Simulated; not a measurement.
# B8Mo2Th2, LDA: a self-consistent calculation at fixed positions

Program: an electronic-structure code (development build), plane waves with its own PAW datasets. The cell is strained, with displaced atoms. It was generated, and needn't be a real material.

## Input

Lengths are in Å, energies in eV and positions fractional. Keys for the starting density, mixing and convergence are left out.

```yaml
crystal:
  lattice:
    - [3.803998, 4.797972, -0.021477]
    - [3.625704, -4.659867, -0.021179]
    - [0.021502, 0.000117, -3.757189]
  atoms:
    - { symbol: B, position: [0.384522, 0.376654, 0.502626] }
    - { symbol: B, position: [0.617805, 0.607762, 0.487711] }
    - { symbol: Mo, position: [0.172733, 0.179498, 0.004949] }
    - { symbol: Mo, position: [0.833101, 0.825462, 0.99219] }
    - { symbol: B, position: [0.082129, 0.896435, 0.505909] }
    - { symbol: B, position: [0.890986, 0.097864, 0.521406] }
    - { symbol: B, position: [0.393233, 0.09666, 0.489669] }
    - { symbol: B, position: [0.607221, 0.921213, 0.495895] }
    - { symbol: B, position: [0.09458, 0.391677, 0.510915] }
    - { symbol: B, position: [0.911601, 0.593574, 0.515149] }
    - { symbol: Th, position: [0.299382, 0.684284, 0.994632] }
    - { symbol: Th, position: [0.697711, 0.317511, 0.0002] }
kpoints:
  mp_grid: { grid: [3, 3, 5], shift: [0.5, 0.0, 0.0] }
magnetization:
  spin_polarized: false
scf:
  occupations: { method: fermi_dirac, width: 0.0199 }
  lower_state_search: "off"
hamiltonian:
  pseudopotentials: { kind: paw }
  xc: lda
basis:
  ecutwfc: 420
```

## Result

- Free energy: -36634.0777 eV per cell, -3052.8398 eV per atom (its zero depends on the PAW datasets)
- Energy extrapolated to zero smearing: -36634.0738 eV per cell
- Valence electrons: 76
- k-points at the start of the run: 23
- Spin: not polarised

Electrons near each atom are the smooth valence density's integral over a sphere (radii in Å: B 1.15, Mo 1.40, Th 1.40). The spheres may overlap, only waves up to 11 Å⁻¹ are summed, and the values aren't ionic charges.

| Atom | Electrons |
|---|---|
| B 1 | 3.47 |
| B 2 | 3.28 |
| Mo 3 | 13.05 |
| Mo 4 | 13.04 |
| B 5 | 3.13 |
| B 6 | 3.19 |
| B 7 | 3.17 |
| B 8 | 3.09 |
| B 9 | 3.23 |
| B 10 | 3.22 |
| Th 11 | 8.82 |
| Th 12 | 8.88 |

Long-wave Fourier components of the smooth valence density, as its integral over the cell times exp(-iG·r), in electrons:

| h k l | d, Å | Re | Im |
|---|---|---|---|
| 1 0 0 | 5.948 | 6.57 | 0.05 |
| 0 1 0 | 5.736 | 3.82 | -0.67 |
| 1 -1 0 | 4.726 | 13.4 | -0.38 |
| 0 0 1 | 3.757 | 15.5 | 0.72 |
| 1 1 0 | 3.713 | -2.79 | 0.94 |
| 1 0 1 | 3.189 | 4.35 | 0.33 |
| 1 0 -1 | 3.164 | 5.32 | -1.00 |
| 0 1 1 | 3.156 | 2.86 | 0.22 |
| 0 1 -1 | 3.130 | 4.07 | 0.26 |
| 2 0 0 | 2.974 | -11.1 | 0.31 |
| 1 -1 -1 | 2.941 | 8.11 | -0.02 |
| 1 -1 1 | 2.941 | 7.65 | -0.05 |
| 2 -1 0 | 2.941 | 11.3 | -0.08 |
| 0 2 0 | 2.868 | -10.4 | 0.34 |

This state isn't known to be the ground state.
